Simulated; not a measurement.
# Cu5Sr, a composed functional +U: a self-consistent calculation at fixed positions

Program: an electronic-structure code (development build), plane waves with its own PAW datasets. The cell is strained, with displaced atoms. It was generated, and needn't be a real material.

## Input

Lengths are in Å, energies in eV and positions fractional. Keys for the starting density, mixing and convergence are left out.

```yaml
crystal:
  lattice:
    - [5.317285, -0.00236, 0.005783]
    - [-2.660686, 4.616686, -0.001207]
    - [0.004461, 0.001501, 4.102306]
  atoms:
    - { symbol: Cu, position: [0.348118, 0.659711, 0.010709] }
    - { symbol: Cu, position: [0.681671, 0.35988, 0.993814] }
    - { symbol: Sr, position: [0.98815, 0.985236, 0.025421] }
    - { symbol: Cu, position: [0.538516, 0.020268, 0.503923] }
    - { symbol: Cu, position: [0.50078, 0.50256, 0.496194] }
    - { symbol: Cu, position: [0.002977, 0.529132, 0.480762] }
kpoints:
  mp_grid: { grid: [4, 4, 5], shift: [0.0, 0.5, 0.5] }
magnetization:
  spin_polarized: false
scf:
  occupations: { method: fermi_dirac }
  lower_state_search: "off"
hamiltonian:
  pseudopotentials: { kind: paw }
  xc: { exchange: r2scan, correlation: pbesol }
  hubbard:
    projectors: all-electron-ortho-atomic
    sites: [{ species: Cu, l: d, u_eff: 3.54 }]
basis:
  ecutwfc: 500
```

## Result

- Free energy: -36740.3243 eV per cell, -6123.3874 eV per atom (its zero depends on the PAW datasets)
- Energy extrapolated to zero smearing: -36740.3007 eV per cell
- Valence electrons: 105
- k-points at the start of the run: 40
- Spin: not polarised

Electrons near each atom are the smooth valence density's integral over a sphere (radii in Å: Cu 1.40, Sr 1.40). The spheres may overlap, only waves up to 11 Å⁻¹ are summed, and the values aren't ionic charges.

| Atom | Electrons |
|---|---|
| Cu 1 | 18.58 |
| Cu 2 | 18.62 |
| Sr 3 | 8.07 |
| Cu 4 | 18.57 |
| Cu 5 | 18.63 |
| Cu 6 | 18.60 |

Eigenvalues of the Hubbard occupation matrices (for one spin):

- Cu 1 3d: 0.98 0.99 0.99 0.99 0.99
- Cu 2 3d: 0.98 0.98 0.99 0.99 0.99
- Cu 4 3d: 0.98 0.99 0.99 0.99 0.99
- Cu 5 3d: 0.98 0.99 0.99 0.99 0.99
- Cu 6 3d: 0.98 0.99 0.99 0.99 0.99

Long-wave Fourier components of the smooth valence density, as the integral over the cell of the density times exp(-iG·r), in electrons:

| h k l | d, Å | Re | Im |
|---|---|---|---|
| 0 1 0 | 4.615 | -29.8 | 3.07 |
| 1 -1 0 | 4.609 | -23.5 | -0.32 |
| 1 0 0 | 4.606 | -26.4 | 5.91 |
| 0 0 1 | 4.102 | -10.1 | -3.44 |
| 0 1 1 | 3.067 | 3.63 | 2.33 |
| 1 0 1 | 3.067 | 3.08 | -3.81 |
| 1 -1 1 | 3.067 | 8.19 | 1.24 |
| 0 1 -1 | 3.065 | 0.16 | -1.45 |
| 1 -1 -1 | 3.062 | 5.99 | 0.40 |
| 1 0 -1 | 3.060 | 5.86 | 0.59 |
| 1 -2 0 | 2.664 | 16.3 | 4.51 |
| 1 1 0 | 2.662 | 18.4 | 3.84 |
| 2 -1 0 | 2.659 | 16.6 | -10.1 |
| 0 2 0 | 2.308 | 32.0 | -6.60 |

This state isn't known to be the ground state.
